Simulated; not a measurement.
# Se4Rh6Bi4, a composed functional: a self-consistent calculation at fixed positions

Program: an electronic-structure code (development build), plane waves with its own PAW datasets. The cell is a known structure type with other elements put in, at an estimated volume. It was generated, and needn't be a real material.

## Input

Lengths are in Å, energies in eV and positions fractional. Keys for the starting density, mixing and convergence are left out.

```yaml
crystal:
  lattice:
    - [5.635085, 4.110841, 0.0]
    - [5.635085, -4.110841, 0.0]
    - [-0.063309, -4.110841, -5.925043]
  atoms:
    - { symbol: Se, position: [0.4998, 0.7435, 0.1901] }
    - { symbol: Se, position: [0.0664, 0.6903, 0.8099] }
    - { symbol: Se, position: [0.5002, 0.2565, 0.8099] }
    - { symbol: Se, position: [0.9336, 0.3097, 0.1901] }
    - { symbol: Rh, position: [0.0, 0.0, 0.5] }
    - { symbol: Rh, position: [0.5, 0.5, 0.5] }
    - { symbol: Bi, position: [0.5157, 0.2177, 0.298] }
    - { symbol: Bi, position: [0.4843, 0.7823, 0.702] }
    - { symbol: Rh, position: [0.2276, 0.018, 0.2096] }
    - { symbol: Rh, position: [0.7724, 0.982, 0.7904] }
    - { symbol: Bi, position: [0.994, 0.2509, 0.7431] }
    - { symbol: Bi, position: [0.006, 0.7491, 0.2569] }
    - { symbol: Rh, position: [0.7737, 0.7263, 0.5] }
    - { symbol: Rh, position: [0.2263, 0.2737, 0.5] }
kpoints:
  mp_grid: { grid: [3, 3, 3], shift: [0.0, 0.0, 0.0] }
magnetization:
  spin_polarized: false
scf:
  occupations: { method: fermi_dirac }
  lower_state_search: "off"
hamiltonian:
  pseudopotentials: { kind: paw }
  xc: { exchange: r2scan, correlation: pbe }
basis:
  ecutwfc: 500
```

## Result

- Free energy: -110040.3240 eV per cell, -7860.0231 eV per atom (its zero depends on the PAW datasets)
- Energy extrapolated to zero smearing: -110040.2143 eV per cell
- Valence electrons: 226
- k-points at the start of the run: 10
- Spin: not polarised

Electrons near each atom are the smooth valence density's integral over a sphere (radii in Å: Se 1.40, Rh 1.40, Bi 1.40). The spheres may overlap, only waves up to 11 Å⁻¹ are summed, and the values aren't ionic charges.

| Atom | Electrons |
|---|---|
| Se 1 | 15.48 |
| Se 2 | 15.48 |
| Se 3 | 15.48 |
| Se 4 | 15.48 |
| Rh 5 | 16.61 |
| Rh 6 | 16.61 |
| Bi 7 | 12.82 |
| Bi 8 | 12.82 |
| Rh 9 | 16.57 |
| Rh 10 | 16.57 |
| Bi 11 | 12.87 |
| Bi 12 | 12.87 |
| Rh 13 | 16.61 |
| Rh 14 | 16.61 |

Long-wave Fourier components of the smooth valence density, as its integral over the cell times exp(-iG·r), in electrons:

| h k l | d, Å | Re | Im |
|---|---|---|---|
| 0 0 1 | 5.925 | -39.7 | 0.00 |
| 0 1 0 | 5.809 | 18.4 | 0.00 |
| 1 0 -1 | 5.809 | 18.4 | 0.00 |
| 0 1 1 | 5.778 | 6.25 | 0.00 |
| 1 0 0 | 5.778 | 6.25 | 0.00 |
| 1 1 0 | 5.635 | 1.42 | 0.00 |
| 1 -1 -1 | 4.111 | -30.8 | 0.00 |
| 1 1 -1 | 4.105 | 34.5 | 0.00 |
| 1 1 1 | 4.061 | -31.2 | 0.00 |
| 0 1 -1 | 3.405 | 4.87 | 0.00 |
| 1 0 -2 | 3.405 | 4.87 | 0.00 |
| 0 1 2 | 3.386 | -11.8 | 0.00 |
| 1 0 1 | 3.386 | -11.8 | 0.00 |
| 1 -1 -2 | 3.377 | 30.2 | 0.00 |

This state isn't known to be the ground state.
